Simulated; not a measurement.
# Yb2Sr3PtO5, r2SCAN: a self-consistent calculation at fixed positions

Program: an electronic-structure code (development build), plane waves with its own PAW datasets. The cell is a crystal's, with a point defect. It was generated, and needn't be a real material.

## Input

Lengths are in Å, energies in eV and positions fractional. Keys for the starting density, mixing and convergence are left out.

```yaml
crystal:
  lattice:
    - [4.079176, 0.044397, -0.023046]
    - [0.044397, 4.172371, -0.012972]
    - [-0.062137, -0.034976, 11.169109]
  atoms:
    - { symbol: Yb, position: [0.496827, 0.492759, 0.178795] }
    - { symbol: Yb, position: [0.510807, 0.509729, 0.815463] }
    - { symbol: Sr, position: [0.993933, 0.978449, 0.99697] }
    - { symbol: Sr, position: [0.005572, 0.973661, 0.337476] }
    - { symbol: Sr, position: [0.009452, 0.996196, 0.669356] }
    - { symbol: Pt, position: [0.505544, 0.49002, 0.502363] }
    - { symbol: O, position: [0.997434, 0.508888, 0.205735] }
    - { symbol: O, position: [0.500154, 0.974161, 0.206574] }
    - { symbol: O, position: [0.998773, 0.496387, 0.807118] }
    - { symbol: O, position: [0.502466, 0.008793, 0.79261] }
    - { symbol: O, position: [0.497394, 0.496939, 0.004818] }
kpoints:
  mp_grid: { grid: [5, 4, 2], shift: [0.5, 0.0, 0.5] }
magnetization:
  spin_polarized: false
scf:
  occupations: { method: cold, width: 0.0103 }
  lower_state_search: standard
hamiltonian:
  pseudopotentials: { kind: paw }
  xc: r2scan
total_charge: -1
basis:
  ecutwfc: 500
```

## Result

- Free energy: -53659.4750 eV per cell, -4878.1341 eV per atom (its zero depends on the PAW datasets)
- Energy extrapolated to zero smearing: -53659.4750 eV per cell
- Valence electrons: 127
- k-points at the start of the run: 20
- Spin: not polarised

Electrons near each atom are the smooth valence density's integral over a sphere (radii in Å: Yb 1.40, Sr 1.40, Pt 1.40, O 0.95). The spheres may overlap, only waves up to 11 Å⁻¹ are summed, and the values aren't ionic charges.

| Atom | Electrons |
|---|---|
| Yb 1 | 23.03 |
| Yb 2 | 22.89 |
| Sr 3 | 7.97 |
| Sr 4 | 8.14 |
| Sr 5 | 8.15 |
| Pt 6 | 16.96 |
| O 7 | 5.81 |
| O 8 | 5.79 |
| O 9 | 5.83 |
| O 10 | 5.81 |
| O 11 | 5.81 |

Long-wave Fourier components of the smooth valence density, as its integral over the cell times exp(-iG·r), in electrons:

| h k l | d, Å | Re | Im |
|---|---|---|---|
| 0 0 1 | 11.168 | 14.5 | 0.64 |
| 0 0 2 | 5.584 | -25.1 | -0.53 |
| 0 1 0 | 4.172 | -39.0 | 2.13 |
| 1 0 0 | 4.078 | -38.6 | 1.16 |
| 0 1 -1 | 3.916 | -8.44 | 1.05 |
| 0 1 1 | 3.900 | -7.68 | 1.43 |
| 1 0 -1 | 3.845 | -5.66 | 0.57 |
| 1 0 1 | 3.817 | -8.48 | 0.15 |
| 0 0 3 | 3.723 | -41.8 | -1.21 |
| 0 1 -2 | 3.352 | 6.67 | -2.64 |
| 0 1 2 | 3.332 | 3.97 | -0.23 |
| 1 0 -2 | 3.311 | 7.70 | -2.59 |
| 1 0 2 | 3.276 | 5.22 | 2.62 |
| 1 1 0 | 2.948 | 43.0 | 0.28 |

This state isn't known to be the ground state.
